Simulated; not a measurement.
# Hg4, r2SCAN: a self-consistent calculation at fixed positions

Program: an electronic-structure code (development build), plane waves with its own PAW datasets. The cell is a known structure type with other elements put in, at an estimated volume. It was generated, and needn't be a real material.

## Input

Lengths are in Å, energies in eV and positions fractional. Keys for the starting density, mixing and convergence are left out.

```yaml
crystal:
  lattice:
    - [5.055632, 0.0, 0.0]
    - [0.0, 5.055632, 0.0]
    - [0.0, 0.0, 3.49775]
  atoms:
    - { symbol: Hg, position: [0.0, 0.0, 0.0] }
    - { symbol: Hg, position: [0.5, 0.5, 0.0] }
    - { symbol: Hg, position: [0.0, 0.5, 0.625] }
    - { symbol: Hg, position: [0.5, 0.0, 0.375] }
kpoints:
  mp_grid: { grid: [4, 4, 5], shift: [0.0, 0.0, 0.5] }
magnetization:
  spin_polarized: false
scf:
  occupations: { method: methfessel_paxton, width: 0.081 }
  lower_state_search: "off"
hamiltonian:
  pseudopotentials: { kind: paw }
  xc: r2scan
basis:
  ecutwfc: 500
```

## Result

- Free energy: -55310.6586 eV per cell, -13827.6647 eV per atom (its zero depends on the PAW datasets)
- Energy extrapolated to zero smearing: -55310.6584 eV per cell
- Valence electrons: 80
- k-points at the start of the run: 18
- Spin: not polarised

Electrons near each atom are the smooth valence density's integral over a sphere (radii in Å: Hg 1.40). The spheres may overlap, only waves up to 11 Å⁻¹ are summed, and the values aren't ionic charges.

| Atom | Electrons |
|---|---|
| Hg 1 | 18.65 |
| Hg 2 | 18.65 |
| Hg 3 | 18.64 |
| Hg 4 | 18.64 |

Long-wave Fourier components of the smooth valence density, as its integral over the cell times exp(-iG·r), in electrons:

| h k l | d, Å | Re | Im |
|---|---|---|---|
| 0 0 1 | 3.498 | 8.22 | 0.00 |
| 0 1 1 | 2.876 | 0.00 | -17.1 |
| 0 1 -1 | 2.876 | 0.00 | 17.1 |
| 1 0 1 | 2.876 | 0.00 | 17.1 |
| 1 0 -1 | 2.876 | 0.00 | -17.1 |
| 0 2 0 | 2.528 | 42.5 | 0.00 |
| 2 0 0 | 2.528 | 42.5 | 0.00 |
| 1 1 1 | 2.500 | 35.8 | 0.00 |
| 1 1 -1 | 2.500 | 35.8 | 0.00 |
| 1 -1 1 | 2.500 | 35.8 | 0.00 |
| 1 -1 -1 | 2.500 | 35.8 | 0.00 |
| 0 2 1 | 2.049 | 4.75 | 0.00 |
| 0 2 -1 | 2.049 | 4.75 | 0.00 |
| 2 0 1 | 2.049 | 4.75 | 0.00 |

This state isn't known to be the ground state.
